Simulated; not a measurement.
# KTbO2, r2SCAN: a self-consistent calculation at fixed positions

Program: an electronic-structure code (development build), plane waves with its own PAW datasets. The cell is a known structure type with other elements put in, at an estimated volume. It was generated, and needn't be a real material.

## Input

Lengths are in Å, energies in eV and positions fractional. Keys for the starting density, mixing and convergence are left out.

```yaml
crystal:
  lattice:
    - [3.659895, 0.0, 0.0]
    - [-1.829948, 3.169568, 0.0]
    - [-1.829948, 1.056523, 6.16907]
  atoms:
    - { symbol: K, position: [0.0, 0.0, 0.0] }
    - { symbol: Tb, position: [0.5, 0.5, 0.5] }
    - { symbol: O, position: [0.24, 0.76, 0.72] }
    - { symbol: O, position: [0.76, 0.24, 0.28] }
kpoints:
  mp_grid: { grid: [6, 6, 3], shift: [0.0, 0.0, 0.5] }
magnetization:
  spin_polarized: false
scf:
  occupations: { method: fermi_dirac, width: 0.0908 }
  lower_state_search: standard
hamiltonian:
  pseudopotentials: { kind: paw }
  xc: r2scan
basis:
  ecutwfc: 500
```

## Result

- Free energy: -12636.4065 eV per cell, -3159.1016 eV per atom (its zero depends on the PAW datasets)
- Energy extrapolated to zero smearing: -12636.4060 eV per cell
- Valence electrons: 40
- k-points at the start of the run: 34
- Spin: not polarised

Electrons near each atom are the smooth valence density's integral over a sphere (radii in Å: K 1.40, Tb 1.40, O 0.95). The spheres may overlap, only waves up to 11 Å⁻¹ are summed, and the values aren't ionic charges.

| Atom | Electrons |
|---|---|
| K 1 | 7.91 |
| Tb 2 | 16.61 |
| O 3 | 5.60 |
| O 4 | 5.60 |

Long-wave Fourier components of the smooth valence density, as its integral over the cell times exp(-iG·r), in electrons:

| h k l | d, Å | Re | Im |
|---|---|---|---|
| 0 0 1 | 6.169 | -10.9 | 0.00 |
| 0 1 0 | 3.124 | -6.00 | 0.00 |
| 1 0 0 | 3.124 | -6.00 | 0.00 |
| 1 -1 -1 | 3.124 | -5.98 | 0.00 |
| 0 0 2 | 3.084 | 8.32 | 0.00 |
| 0 1 1 | 2.998 | 7.48 | 0.00 |
| 1 0 -1 | 2.998 | 7.48 | 0.00 |
| 1 -1 0 | 2.998 | 7.48 | 0.00 |
| 0 1 -1 | 2.615 | 22.8 | 0.00 |
| 1 0 1 | 2.615 | 22.8 | 0.00 |
| 1 -1 -2 | 2.615 | 22.8 | 0.00 |
| 0 1 2 | 2.408 | -3.22 | 0.00 |
| 1 0 -2 | 2.408 | -3.22 | 0.00 |
| 1 -1 1 | 2.408 | -3.21 | 0.00 |

This state isn't known to be the ground state.
